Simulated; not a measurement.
# O8Be6Sm2, a composed functional: a self-consistent calculation at fixed positions

Program: an electronic-structure code (development build), plane waves with its own PAW datasets. The cell is a slab in vacuum. It was generated, and needn't be a real material.

## Input

Lengths are in Å, energies in eV and positions fractional. Keys for the starting density, mixing and convergence are left out.

```yaml
crystal:
  lattice:
    - [8.66216, 0.0, 0.0]
    - [-0.004646, -4.552693, 0.0]
    - [0.0, 0.0, 16.739018]
  atoms:
    - { symbol: O, position: [0.257531, 0.240793, 0.037086] }
    - { symbol: O, position: [0.731537, 0.252027, 0.198707] }
    - { symbol: Be, position: [0.019778, 0.756043, 0.122268] }
    - { symbol: Be, position: [0.497105, 0.744745, 0.11582] }
    - { symbol: O, position: [0.998621, 0.892218, 0.039034] }
    - { symbol: O, position: [0.498306, 0.916934, 0.1977] }
    - { symbol: O, position: [0.993847, 0.429279, 0.116532] }
    - { symbol: O, position: [0.497301, 0.899105, 0.039275] }
    - { symbol: O, position: [0.979648, 0.924044, 0.199467] }
    - { symbol: O, position: [0.502009, 0.398693, 0.107709] }
    - { symbol: Sm, position: [0.243211, 0.252691, 0.187061] }
    - { symbol: Sm, position: [0.74824, 0.254109, 0.036405] }
    - { symbol: Be, position: [0.570534, 0.243122, 0.196484] }
    - { symbol: Be, position: [0.92629, 0.24563, 0.203132] }
    - { symbol: Be, position: [0.082551, 0.261136, 0.037936] }
    - { symbol: Be, position: [0.427963, 0.225482, 0.038855] }
kpoints:
  mp_grid: { grid: [2, 4, 1], shift: [0.5, 0.5, 0.0] }
magnetization:
  spin_polarized: false
scf:
  occupations: { method: fermi_dirac }
  lower_state_search: "off"
hamiltonian:
  pseudopotentials: { kind: paw }
  xc: { exchange: rpw86, correlation: lda }
basis:
  ecutwfc: 420
```

## Result

- Free energy: -22000.1256 eV per cell, -1375.0079 eV per atom (its zero depends on the PAW datasets)
- Energy extrapolated to zero smearing: -21999.9823 eV per cell
- Valence electrons: 92
- k-points at the start of the run: 4
- Spin: not polarised

Electrons near each atom are the smooth valence density's integral over a sphere (radii in Å: O 0.95, Be 1.31, Sm 1.40). The spheres may overlap, only waves up to 11 Å⁻¹ are summed, and the values aren't ionic charges.

| Atom | Electrons |
|---|---|
| O 1 | 5.86 |
| O 2 | 5.82 |
| Be 3 | 4.97 |
| Be 4 | 4.84 |
| O 5 | 5.71 |
| O 6 | 5.75 |
| O 7 | 5.89 |
| O 8 | 5.83 |
| O 9 | 5.79 |
| O 10 | 5.93 |
| Sm 11 | 13.71 |
| Sm 12 | 13.64 |
| Be 13 | 4.52 |
| Be 14 | 3.45 |
| Be 15 | 3.41 |
| Be 16 | 4.83 |

Long-wave Fourier components of the smooth valence density, as its integral over the cell times exp(-iG·r), in electrons:

| h k l | d, Å | Re | Im |
|---|---|---|---|
| 0 0 1 | 16.739 | 61.0 | -54.0 |
| 1 0 0 | 8.662 | -0.68 | 0.63 |
| 0 0 2 | 8.370 | 6.71 | -53.7 |
| 1 0 1 | 7.693 | -4.48 | 3.43 |
| 1 0 -1 | 7.693 | 2.79 | 3.41 |
| 1 0 2 | 6.019 | -3.08 | 8.70 |
| 1 0 -2 | 6.019 | 0.97 | 7.96 |
| 0 0 3 | 5.580 | -10.8 | -16.8 |
| 1 0 3 | 4.691 | 2.87 | 10.2 |
| 1 0 -3 | 4.691 | -4.72 | 8.37 |
| 0 1 0 | 4.553 | 9.42 | -29.5 |
| 0 1 1 | 4.393 | -12.9 | -24.9 |
| 0 1 -1 | 4.393 | 22.1 | -14.4 |
| 2 0 0 | 4.331 | 3.02 | -0.19 |

This state isn't known to be the ground state.
